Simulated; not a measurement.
# Pd4Sn2La4, r2SCAN: a self-consistent calculation at fixed positions

Program: an electronic-structure code (development build), plane waves with its own PAW datasets. The cell is a known structure type with other elements put in, then strained and with its atoms displaced. It was generated, and needn't be a real material.

## Input

Lengths are in Å, energies in eV and positions fractional. Keys for the starting density, mixing and convergence are left out.

```yaml
crystal:
  lattice:
    - [7.851617, -0.009337, -0.000627]
    - [-0.009337, 7.84947, 0.004162]
    - [-0.00031, 0.002059, 3.904818]
  atoms:
    - { symbol: Pd, position: [0.371938, 0.886873, 0.972051] }
    - { symbol: Pd, position: [0.115509, 0.378359, 0.888019] }
    - { symbol: Pd, position: [0.648942, 0.118564, 0.062654] }
    - { symbol: Pd, position: [0.909412, 0.604747, 0.015399] }
    - { symbol: Sn, position: [0.04028, 0.008633, 0.002935] }
    - { symbol: Sn, position: [0.503494, 0.445783, 0.935441] }
    - { symbol: La, position: [0.162522, 0.682498, 0.510058] }
    - { symbol: La, position: [0.290472, 0.152216, 0.457413] }
    - { symbol: La, position: [0.82679, 0.348466, 0.475369] }
    - { symbol: La, position: [0.679086, 0.819164, 0.470756] }
kpoints:
  mp_grid: { grid: [3, 3, 5], shift: [0.5, 0.5, 0.0] }
magnetization:
  spin_polarized: false
scf:
  occupations: { method: gaussian, width: 0.0113 }
  lower_state_search: "off"
hamiltonian:
  pseudopotentials: { kind: paw }
  xc: r2scan
basis:
  ecutwfc: 500
```

## Result

- Free energy: -65085.9972 eV per cell, -6508.5997 eV per atom (its zero depends on the PAW datasets)
- Energy extrapolated to zero smearing: -65085.9969 eV per cell
- Valence electrons: 144
- k-points at the start of the run: 23
- Spin: not polarised

Electrons near each atom are the smooth valence density's integral over a sphere (radii in Å: Pd 1.40, Sn 1.40, La 1.40). The spheres may overlap, only waves up to 11 Å⁻¹ are summed, and the values aren't ionic charges.

| Atom | Electrons |
|---|---|
| Pd 1 | 17.45 |
| Pd 2 | 17.58 |
| Pd 3 | 17.38 |
| Pd 4 | 17.60 |
| Sn 5 | 12.40 |
| Sn 6 | 12.25 |
| La 7 | 8.33 |
| La 8 | 8.37 |
| La 9 | 8.36 |
| La 10 | 8.19 |

Long-wave Fourier components of the smooth valence density, as its integral over the cell times exp(-iG·r), in electrons:

| h k l | d, Å | Re | Im |
|---|---|---|---|
| 1 0 0 | 7.852 | 7.52 | -3.91 |
| 0 1 0 | 7.849 | 0.44 | -5.04 |
| 1 -1 0 | 5.558 | -20.9 | -6.14 |
| 1 1 0 | 5.545 | -15.5 | -2.53 |
| 2 0 0 | 3.926 | 6.87 | -7.94 |
| 0 2 0 | 3.925 | 13.6 | 5.61 |
| 0 0 1 | 3.905 | 47.2 | 5.36 |
| 2 -1 0 | 3.514 | 9.85 | -6.28 |
| 1 -2 0 | 3.514 | -17.0 | 7.99 |
| 2 1 0 | 3.508 | -31.1 | -2.13 |
| 1 2 0 | 3.507 | 21.5 | -10.3 |
| 0 1 1 | 3.498 | 4.20 | -14.6 |
| 1 0 -1 | 3.497 | -11.2 | -4.48 |
| 1 0 1 | 3.496 | 13.5 | 2.26 |

This state isn't known to be the ground state.
